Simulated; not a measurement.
# Cs2Cu2Cl6, LDA: a self-consistent calculation at fixed positions

Program: an electronic-structure code (development build), plane waves with its own PAW datasets. The cell is a known structure type with other elements put in, then strained and with its atoms displaced. It was generated, and needn't be a real material.

## Input

Lengths are in Å, energies in eV and positions fractional. Keys for the starting density, mixing and convergence are left out.

```yaml
crystal:
  lattice:
    - [7.026992, 0.006484, 0.028912]
    - [-3.50788, 6.096541, -0.031207]
    - [0.023965, -0.016033, 5.796114]
  atoms:
    - { symbol: Cs, position: [0.334836, 0.662392, 0.74997] }
    - { symbol: Cs, position: [0.682847, 0.343484, 0.244175] }
    - { symbol: Cu, position: [0.013476, 0.009941, 0.998809] }
    - { symbol: Cu, position: [0.996109, 0.987831, 0.50143] }
    - { symbol: Cl, position: [0.159234, 0.296498, 0.262365] }
    - { symbol: Cl, position: [0.840584, 0.152596, 0.730356] }
    - { symbol: Cl, position: [0.683437, 0.849383, 0.25328] }
    - { symbol: Cl, position: [0.829973, 0.675927, 0.742506] }
    - { symbol: Cl, position: [0.143796, 0.852869, 0.226397] }
    - { symbol: Cl, position: [0.316167, 0.157427, 0.760479] }
kpoints:
  mp_grid: { grid: [3, 3, 3], shift: [0.5, 0.5, 0.0] }
magnetization:
  spin_polarized: false
scf:
  occupations: { method: methfessel_paxton, width: 0.0476 }
  lower_state_search: "off"
hamiltonian:
  pseudopotentials: { kind: paw }
  xc: lda
basis:
  ecutwfc: 420
```

## Result

- Free energy: -30396.5370 eV per cell, -3039.6537 eV per atom (its zero depends on the PAW datasets)
- Energy extrapolated to zero smearing: -30396.5362 eV per cell
- Valence electrons: 98
- k-points at the start of the run: 14
- Spin: not polarised

Electrons near each atom are the smooth valence density's integral over a sphere (radii in Å: Cs 1.40, Cu 1.40, Cl 1.28). The spheres may overlap, only waves up to 11 Å⁻¹ are summed, and the values aren't ionic charges.

| Atom | Electrons |
|---|---|
| Cs 1 | 6.70 |
| Cs 2 | 6.69 |
| Cu 3 | 18.68 |
| Cu 4 | 18.63 |
| Cl 5 | 6.23 |
| Cl 6 | 6.19 |
| Cl 7 | 6.19 |
| Cl 8 | 6.19 |
| Cl 9 | 6.25 |
| Cl 10 | 6.21 |

Long-wave Fourier components of the smooth valence density, as its integral over the cell times exp(-iG·r), in electrons:

| h k l | d, Å | Re | Im |
|---|---|---|---|
| 0 1 0 | 6.100 | 37.2 | -0.27 |
| 1 0 0 | 6.094 | 37.0 | -0.13 |
| 1 -1 0 | 6.084 | 38.1 | -1.53 |
| 0 0 1 | 5.796 | -0.09 | 0.32 |
| 1 -1 1 | 4.217 | -1.87 | -1.68 |
| 0 1 -1 | 4.213 | 1.79 | -0.84 |
| 1 0 1 | 4.209 | 0.99 | -3.83 |
| 1 0 -1 | 4.191 | -1.81 | -2.12 |
| 0 1 1 | 4.190 | -1.07 | -2.21 |
| 1 -1 -1 | 4.176 | 1.26 | -1.13 |
| 1 1 0 | 3.522 | 30.0 | -1.88 |
| 1 -2 0 | 3.517 | 30.7 | -0.67 |
| 2 -1 0 | 3.513 | 30.3 | -4.11 |
| 0 2 0 | 3.050 | 16.4 | -0.24 |

This state isn't known to be the ground state.
